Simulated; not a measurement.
# Cs2Sc2S6, a composed functional: a self-consistent calculation at fixed positions

Program: an electronic-structure code (development build), plane waves with its own PAW datasets. The cell is a known structure type with other elements put in, then strained and with its atoms displaced. It was generated, and needn't be a real material.

## Input

Lengths are in Å, energies in eV and positions fractional. Keys for the starting density, mixing and convergence are left out.

```yaml
crystal:
  lattice:
    - [6.993003, 0.041232, 0.016984]
    - [-3.460793, 6.198289, -0.001202]
    - [0.014203, 0.007039, 6.021921]
  atoms:
    - { symbol: Cs, position: [0.309531, 0.638427, 0.724632] }
    - { symbol: Cs, position: [0.634845, 0.340042, 0.260791] }
    - { symbol: Sc, position: [0.997034, 0.00105, 0.987438] }
    - { symbol: Sc, position: [0.001777, 0.014133, 0.513877] }
    - { symbol: S, position: [0.17673, 0.301731, 0.260003] }
    - { symbol: S, position: [0.812621, 0.139769, 0.739498] }
    - { symbol: S, position: [0.624906, 0.823747, 0.239426] }
    - { symbol: S, position: [0.77715, 0.635955, 0.708463] }
    - { symbol: S, position: [0.159559, 0.838735, 0.249968] }
    - { symbol: S, position: [0.305754, 0.136809, 0.719038] }
kpoints:
  mp_grid: { grid: [3, 3, 3], shift: [0.0, 0.0, 0.0] }
magnetization:
  spin_polarized: false
scf:
  occupations: { method: tetrahedron }
  lower_state_search: "off"
hamiltonian:
  pseudopotentials: { kind: paw }
  xc:
    exchange: { pbe: { weight: 1.0, kappa: 1.252, mu: 0.1049 } }
    correlation: pbe
basis:
  ecutwfc: 420
```

## Result

- Free energy: -20602.7912 eV per cell, -2060.2791 eV per atom (its zero depends on the PAW datasets)
- Valence electrons: 76
- k-points at the start of the run: 14
- Spin: not polarised

Electrons near each atom are the smooth valence density's integral over a sphere (radii in Å: Cs 1.40, Sc 1.40, S 1.32). The spheres may overlap, only waves up to 11 Å⁻¹ are summed, and the values aren't ionic charges.

| Atom | Electrons |
|---|---|
| Cs 1 | 6.70 |
| Cs 2 | 6.71 |
| Sc 3 | 9.73 |
| Sc 4 | 10.10 |
| S 5 | 5.25 |
| S 6 | 5.24 |
| S 7 | 5.00 |
| S 8 | 5.06 |
| S 9 | 5.11 |
| S 10 | 5.32 |

Long-wave Fourier components of the smooth valence density, as its integral over the cell times exp(-iG·r), in electrons:

| h k l | d, Å | Re | Im |
|---|---|---|---|
| 0 1 0 | 6.219 | 17.1 | -1.36 |
| 1 0 0 | 6.126 | 14.1 | -1.46 |
| 1 -1 0 | 6.065 | 19.7 | 0.36 |
| 0 0 1 | 6.022 | -4.08 | 1.26 |
| 0 1 1 | 4.331 | -0.83 | 1.64 |
| 0 1 -1 | 4.321 | 2.61 | 0.01 |
| 1 0 1 | 4.306 | 0.63 | 3.24 |
| 1 0 -1 | 4.283 | -0.34 | -1.98 |
| 1 -1 1 | 4.280 | -3.96 | 1.03 |
| 1 -1 -1 | 4.267 | 2.83 | 0.02 |
| 1 1 0 | 3.584 | 16.3 | -2.21 |
| 1 -2 0 | 3.548 | 15.7 | 3.47 |
| 2 -1 0 | 3.496 | 14.9 | 0.76 |
| 0 2 0 | 3.109 | 4.69 | -3.47 |

This state isn't known to be the ground state.
